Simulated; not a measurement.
# O2Na5SNi, a composed functional: a self-consistent calculation at fixed positions

Program: an electronic-structure code (development build), plane waves with its own PAW datasets. The cell is disordered. It was generated, and needn't be a real material.

## Input

Lengths are in Å, energies in eV and positions fractional. Keys for the starting density, mixing and convergence are left out.

```yaml
crystal:
  lattice:
    - [6.785521, -0.660357, -0.863283]
    - [-0.219626, 5.039964, 0.37991]
    - [0.21823, -0.773206, 5.270547]
  atoms:
    - { symbol: O, position: [0.134291, 0.412071, 0.302247] }
    - { symbol: O, position: [0.852774, 0.739106, 0.913146] }
    - { symbol: Na, position: [0.098498, 0.450781, 0.816197] }
    - { symbol: Na, position: [0.52322, 0.317709, 0.26679] }
    - { symbol: Na, position: [0.131364, 0.924358, 0.218921] }
    - { symbol: Na, position: [0.788147, 0.98082, 0.545024] }
    - { symbol: S, position: [0.551586, 0.573912, 0.727656] }
    - { symbol: Na, position: [0.379656, 0.047729, 0.725881] }
    - { symbol: Ni, position: [0.509356, 0.799025, 0.129585] }
kpoints:
  mp_grid: { grid: [3, 4, 4], shift: [0.5, 0.5, 0.5] }
magnetization:
  spin_polarized: false
scf:
  occupations: { method: fermi_dirac }
  lower_state_search: "off"
hamiltonian:
  pseudopotentials: { kind: paw }
  xc:
    exchange: { pbe: { weight: 1.0, kappa: 0.522, mu: 0.1682 } }
    correlation: pbesol
basis:
  ecutwfc: 420
```

## Result

- Free energy: -15238.0371 eV per cell, -1693.1152 eV per atom (its zero depends on the PAW datasets)
- Energy extrapolated to zero smearing: -15237.9276 eV per cell
- Valence electrons: 81
- k-points at the start of the run: 24
- Spin: not polarised

Electrons near each atom are the smooth valence density's integral over a sphere (radii in Å: O 0.95, Na 1.40, S 1.32, Ni 1.38). The spheres may overlap, only waves up to 11 Å⁻¹ are summed, and the values aren't ionic charges.

| Atom | Electrons |
|---|---|
| O 1 | 5.35 |
| O 2 | 5.37 |
| Na 3 | 8.23 |
| Na 4 | 8.40 |
| Na 5 | 8.32 |
| Na 6 | 8.28 |
| S 7 | 5.14 |
| Na 8 | 8.34 |
| Ni 9 | 17.25 |

Long-wave Fourier components of the smooth valence density, as its integral over the cell times exp(-iG·r), in electrons:

| h k l | d, Å | Re | Im |
|---|---|---|---|
| 1 0 0 | 6.774 | -14.3 | -4.43 |
| 0 0 1 | 5.300 | 8.73 | -8.30 |
| 0 1 0 | 4.986 | 7.06 | 12.7 |
| 1 0 -1 | 4.350 | -1.10 | -12.6 |
| 1 -1 0 | 4.347 | 1.65 | 9.64 |
| 1 0 1 | 4.018 | -8.85 | 5.09 |
| 0 1 -1 | 3.793 | -8.41 | 18.1 |
| 1 1 0 | 3.749 | -14.0 | -2.30 |
| 0 1 1 | 3.489 | -0.13 | 11.0 |
| 1 -1 1 | 3.395 | -1.27 | -0.37 |
| 2 0 0 | 3.387 | 17.7 | -8.93 |
| 1 -1 -1 | 3.328 | -4.60 | 3.47 |
| 1 1 -1 | 3.230 | -2.09 | 0.50 |
| 2 -1 0 | 3.026 | -4.33 | 9.35 |

This state isn't known to be the ground state.
